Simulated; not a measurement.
# Tl8H4, a composed functional: a self-consistent calculation at fixed positions

Program: an electronic-structure code (development build), plane waves with its own PAW datasets. The cell is a known structure type with other elements put in, at an estimated volume. It was generated, and needn't be a real material.

## Input

Lengths are in Å, energies in eV and positions fractional. Keys for the starting density, mixing and convergence are left out.

```yaml
crystal:
  lattice:
    - [2.916611, 5.051715, 0.0]
    - [-2.916611, 5.051715, 0.0]
    - [0.0, 0.0, 9.457099]
  atoms:
    - { symbol: Tl, position: [0.0, 0.0, 0.0] }
    - { symbol: Tl, position: [0.0, 0.0, 0.5] }
    - { symbol: Tl, position: [0.833, 0.833, 0.25] }
    - { symbol: Tl, position: [0.167, 0.666, 0.75] }
    - { symbol: Tl, position: [0.334, 0.833, 0.25] }
    - { symbol: Tl, position: [0.167, 0.167, 0.75] }
    - { symbol: Tl, position: [0.833, 0.334, 0.25] }
    - { symbol: Tl, position: [0.666, 0.167, 0.75] }
    - { symbol: H, position: [0.3333, 0.3334, 0.063] }
    - { symbol: H, position: [0.6666, 0.6667, 0.563] }
    - { symbol: H, position: [0.3333, 0.3334, 0.437] }
    - { symbol: H, position: [0.6667, 0.6667, 0.937] }
kpoints:
  mp_grid: { grid: [4, 4, 2], shift: [0.0, 0.0, 0.5] }
magnetization:
  spin_polarized: false
scf:
  occupations: { method: fermi_dirac }
  lower_state_search: "off"
hamiltonian:
  pseudopotentials: { kind: paw }
  xc:
    exchange: { pbe: { weight: 1.0, kappa: 0.848, mu: 0.1385 } }
    correlation: pbe
basis:
  ecutwfc: 420
```

## Result

- Free energy: -90503.6054 eV per cell, -7541.9671 eV per atom (its zero depends on the PAW datasets)
- Energy extrapolated to zero smearing: -90503.5142 eV per cell
- Valence electrons: 108
- k-points at the start of the run: 10
- Spin: not polarised

Electrons near each atom are the smooth valence density's integral over a sphere (radii in Å: Tl 1.40, H 0.66). The spheres may overlap, only waves up to 11 Å⁻¹ are summed, and the values aren't ionic charges.

| Atom | Electrons |
|---|---|
| Tl 1 | 11.37 |
| Tl 2 | 11.37 |
| Tl 3 | 11.38 |
| Tl 4 | 11.38 |
| Tl 5 | 11.38 |
| Tl 6 | 11.38 |
| Tl 7 | 11.38 |
| Tl 8 | 11.38 |
| H 9 | 0.48 |
| H 10 | 0.48 |
| H 11 | 0.48 |
| H 12 | 0.48 |

Long-wave Fourier components of the smooth valence density, as its integral over the cell times exp(-iG·r), in electrons:

| h k l | d, Å | Re | Im |
|---|---|---|---|
| 0 1 0 | 5.052 | 28.2 | 0.00 |
| 1 1 0 | 5.052 | 28.2 | 0.00 |
| 1 0 0 | 5.052 | 28.2 | 0.00 |
| 0 0 2 | 4.729 | -36.5 | 0.00 |
| 0 1 1 | 4.456 | 15.2 | 0.00 |
| 0 1 -1 | 4.456 | -15.2 | 0.00 |
| 1 1 1 | 4.456 | -15.2 | 0.00 |
| 1 1 -1 | 4.456 | 15.2 | 0.00 |
| 1 0 1 | 4.456 | 15.2 | 0.00 |
| 1 0 -1 | 4.456 | -15.2 | 0.00 |
| 0 1 2 | 3.452 | 6.77 | 0.00 |
| 0 1 -2 | 3.452 | 6.77 | 0.00 |
| 1 1 2 | 3.452 | 6.77 | 0.00 |
| 1 1 -2 | 3.452 | 6.77 | 0.00 |

This state isn't known to be the ground state.
